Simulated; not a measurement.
# Nb3Ge6, r2SCAN: a self-consistent calculation at fixed positions

Program: an electronic-structure code (development build), plane waves with its own PAW datasets. The cell is a known structure type with other elements put in, at an estimated volume. It was generated, and needn't be a real material.

## Input

Lengths are in Å, energies in eV and positions fractional. Keys for the starting density, mixing and convergence are left out.

```yaml
crystal:
  lattice:
    - [2.480779, 4.296831, 0.0]
    - [-2.480779, 4.296831, 0.0]
    - [0.0, 0.0, 7.65549]
  atoms:
    - { symbol: Nb, position: [0.5, 0.5, 0.5] }
    - { symbol: Nb, position: [0.5, 0.0, 0.83333] }
    - { symbol: Nb, position: [0.0, 0.5, 0.16667] }
    - { symbol: Ge, position: [0.167, 0.167, 0.5] }
    - { symbol: Ge, position: [0.833, 0.334, 0.83333] }
    - { symbol: Ge, position: [0.666, 0.167, 0.16667] }
    - { symbol: Ge, position: [0.833, 0.833, 0.5] }
    - { symbol: Ge, position: [0.167, 0.666, 0.83333] }
    - { symbol: Ge, position: [0.334, 0.833, 0.16667] }
kpoints:
  mp_grid: { grid: [4, 4, 3], shift: [0.0, 0.0, 0.0] }
magnetization:
  spin_polarized: false
scf:
  occupations: { method: fermi_dirac, width: 0.0631 }
  lower_state_search: "off"
hamiltonian:
  pseudopotentials: { kind: paw }
  xc: r2scan
basis:
  ecutwfc: 500
```

## Result

- Free energy: -39509.4127 eV per cell, -4389.9347 eV per atom (its zero depends on the PAW datasets)
- Energy extrapolated to zero smearing: -39509.3807 eV per cell
- Valence electrons: 123
- k-points at the start of the run: 8
- Spin: not polarised

Electrons near each atom are the smooth valence density's integral over a sphere (radii in Å: Nb 1.40, Ge 1.40). The spheres may overlap, only waves up to 11 Å⁻¹ are summed, and the values aren't ionic charges.

| Atom | Electrons |
|---|---|
| Nb 1 | 11.06 |
| Nb 2 | 11.06 |
| Nb 3 | 11.06 |
| Ge 4 | 12.87 |
| Ge 5 | 12.87 |
| Ge 6 | 12.87 |
| Ge 7 | 12.87 |
| Ge 8 | 12.87 |
| Ge 9 | 12.87 |

Long-wave Fourier components of the smooth valence density, as its integral over the cell times exp(-iG·r), in electrons:

| h k l | d, Å | Re | Im |
|---|---|---|---|
| 0 1 0 | 4.297 | 2.08 | 0.00 |
| 1 0 0 | 4.297 | 2.08 | 0.00 |
| 1 1 0 | 4.297 | 2.08 | 0.00 |
| 0 1 1 | 3.747 | -2.49 | -4.31 |
| 0 1 -1 | 3.747 | -2.49 | 4.31 |
| 1 0 1 | 3.747 | -2.49 | 4.31 |
| 1 0 -1 | 3.747 | -2.49 | -4.31 |
| 1 1 1 | 3.747 | 4.98 | 0.00 |
| 1 1 -1 | 3.747 | 4.98 | 0.00 |
| 0 1 2 | 2.858 | 3.03 | -5.25 |
| 0 1 -2 | 2.858 | 3.03 | 5.25 |
| 1 0 2 | 2.858 | 3.03 | 5.25 |
| 1 0 -2 | 2.858 | 3.03 | -5.25 |
| 1 1 2 | 2.858 | -6.07 | 0.00 |

This state isn't known to be the ground state.
